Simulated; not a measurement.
# Li4Ge6Nd6, a composed functional: a self-consistent calculation at fixed positions

Program: an electronic-structure code (development build), plane waves with its own PAW datasets. The cell is a known structure type with other elements put in, then strained and with its atoms displaced. It was generated, and needn't be a real material.

## Input

Lengths are in Å, energies in eV and positions fractional. Keys for the starting density, mixing and convergence are left out.

```yaml
crystal:
  lattice:
    - [4.201015, -0.151327, 0.070194]
    - [2.300704, -5.503631, -0.117203]
    - [-0.249144, -0.408611, -15.24857]
  atoms:
    - { symbol: Li, position: [0.675845, 0.581526, 0.927162] }
    - { symbol: Li, position: [0.298271, 0.377226, 0.438654] }
    - { symbol: Li, position: [0.342793, 0.463706, 0.086598] }
    - { symbol: Li, position: [0.727162, 0.543472, 0.576676] }
    - { symbol: Ge, position: [0.157809, 0.721939, 0.959833] }
    - { symbol: Ge, position: [0.889244, 0.310224, 0.434852] }
    - { symbol: Ge, position: [0.8392, 0.232154, 0.030827] }
    - { symbol: Ge, position: [0.105327, 0.695381, 0.571244] }
    - { symbol: Nd, position: [0.430199, 0.184952, 0.88557] }
    - { symbol: Nd, position: [0.524711, 0.896824, 0.388874] }
    - { symbol: Nd, position: [0.581564, 0.848561, 0.094114] }
    - { symbol: Nd, position: [0.406754, 0.196857, 0.60331] }
    - { symbol: Nd, position: [0.11571, 0.73626, 0.743637] }
    - { symbol: Nd, position: [0.893573, 0.30066, 0.265127] }
    - { symbol: Ge, position: [0.875138, 0.340052, 0.737211] }
    - { symbol: Ge, position: [0.152679, 0.667669, 0.248198] }
kpoints:
  mp_grid: { grid: [5, 4, 2], shift: [0.5, 0.0, 0.5] }
magnetization:
  spin_polarized: false
scf:
  occupations: { method: fermi_dirac, width: 0.0119 }
  lower_state_search: "off"
hamiltonian:
  pseudopotentials: { kind: paw }
  xc: { exchange: rpbe, correlation: pbe }
basis:
  ecutwfc: 420
```

## Result

- Free energy: -70664.8260 eV per cell, -4416.5516 eV per atom (its zero depends on the PAW datasets)
- Energy extrapolated to zero smearing: -70664.7931 eV per cell
- Valence electrons: 180
- k-points at the start of the run: 20
- Spin: not polarised

Electrons near each atom are the smooth valence density's integral over a sphere (radii in Å: Li 1.40, Ge 1.40, Nd 1.40). The spheres may overlap, only waves up to 11 Å⁻¹ are summed, and the values aren't ionic charges.

| Atom | Electrons |
|---|---|
| Li 1 | 3.44 |
| Li 2 | 3.77 |
| Li 3 | 3.24 |
| Li 4 | 3.46 |
| Ge 5 | 13.07 |
| Ge 6 | 13.26 |
| Ge 7 | 13.00 |
| Ge 8 | 13.15 |
| Nd 9 | 11.55 |
| Nd 10 | 11.53 |
| Nd 11 | 11.56 |
| Nd 12 | 11.66 |
| Nd 13 | 11.61 |
| Nd 14 | 11.66 |
| Ge 15 | 12.98 |
| Ge 16 | 12.93 |

Long-wave Fourier components of the smooth valence density, as its integral over the cell times exp(-iG·r), in electrons:

| h k l | d, Å | Re | Im |
|---|---|---|---|
| 0 0 1 | 15.224 | -0.89 | 2.16 |
| 0 0 2 | 7.612 | 8.70 | 0.13 |
| 0 1 0 | 5.411 | -13.0 | -4.44 |
| 0 1 1 | 5.192 | 11.9 | 2.84 |
| 0 0 3 | 5.075 | 19.2 | 1.41 |
| 0 1 -1 | 5.010 | 1.66 | 8.77 |
| 0 1 2 | 4.533 | 19.6 | 1.02 |
| 0 1 -2 | 4.297 | 0.13 | -5.41 |
| 1 1 0 | 4.009 | 11.0 | 3.70 |
| 1 1 -1 | 3.890 | 25.9 | 3.74 |
| 1 1 1 | 3.864 | -1.06 | 5.13 |
| 1 0 0 | 3.814 | 22.7 | -3.89 |
| 0 1 3 | 3.811 | -12.4 | -9.71 |
| 0 0 4 | 3.806 | 16.2 | -0.77 |

This state isn't known to be the ground state.
